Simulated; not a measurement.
# PtF2, BLYP: a self-consistent calculation at fixed positions

Program: an electronic-structure code (development build), plane waves with its own PAW datasets. The cell is a known structure type with other elements put in, at an estimated volume. It was generated, and needn't be a real material.

## Input

Lengths are in Å, energies in eV and positions fractional. Keys for the starting density, mixing and convergence are left out.

```yaml
crystal:
  lattice:
    - [1.542785, 2.672182, 0.0]
    - [-1.542785, 2.672182, 0.0]
    - [0.0, 0.0, 4.002486]
  atoms:
    - { symbol: Pt, position: [0.0, 0.0, 0.0] }
    - { symbol: F, position: [0.3333, 0.3334, 0.25] }
    - { symbol: F, position: [0.6667, 0.6666, 0.75] }
kpoints:
  mp_grid: { grid: [7, 7, 5], shift: [0.0, 0.0, 0.5] }
magnetization:
  spin_polarized: false
scf:
  occupations: { method: fermi_dirac }
  lower_state_search: "off"
hamiltonian:
  pseudopotentials: { kind: paw }
  xc: blyp
basis:
  ecutwfc: 420
```

## Result

- Free energy: -14164.7042 eV per cell, -4721.5681 eV per atom (its zero depends on the PAW datasets)
- Energy extrapolated to zero smearing: -14164.6483 eV per cell
- Valence electrons: 32
- k-points at the start of the run: 72
- Spin: not polarised

Electrons near each atom are the smooth valence density's integral over a sphere (radii in Å: Pt 1.40, F 0.96). The spheres may overlap, only waves up to 11 Å⁻¹ are summed, and the values aren't ionic charges.

| Atom | Electrons |
|---|---|
| Pt 1 | 17.37 |
| F 2 | 6.80 |
| F 3 | 6.80 |

Long-wave Fourier components of the smooth valence density, as its integral over the cell times exp(-iG·r), in electrons:

| h k l | d, Å | Re | Im |
|---|---|---|---|
| 0 0 1 | 4.003 | 13.2 | 0.00 |
| 0 1 0 | 2.672 | 4.67 | 0.00 |
| 1 0 0 | 2.672 | 4.67 | 0.00 |
| 1 1 0 | 2.672 | 4.67 | 0.00 |
| 0 1 1 | 2.222 | 0.10 | 0.00 |
| 0 1 -1 | 2.222 | 15.3 | 0.00 |
| 1 0 1 | 2.222 | 0.10 | 0.00 |
| 1 0 -1 | 2.222 | 15.3 | 0.00 |
| 1 1 1 | 2.222 | 15.3 | 0.00 |
| 1 1 -1 | 2.222 | 0.10 | 0.00 |
| 0 0 2 | 2.001 | -1.37 | 0.00 |
| 0 1 2 | 1.602 | 6.99 | 0.00 |
| 0 1 -2 | 1.602 | 6.98 | 0.00 |
| 1 0 2 | 1.602 | 6.99 | 0.00 |

This state isn't known to be the ground state.
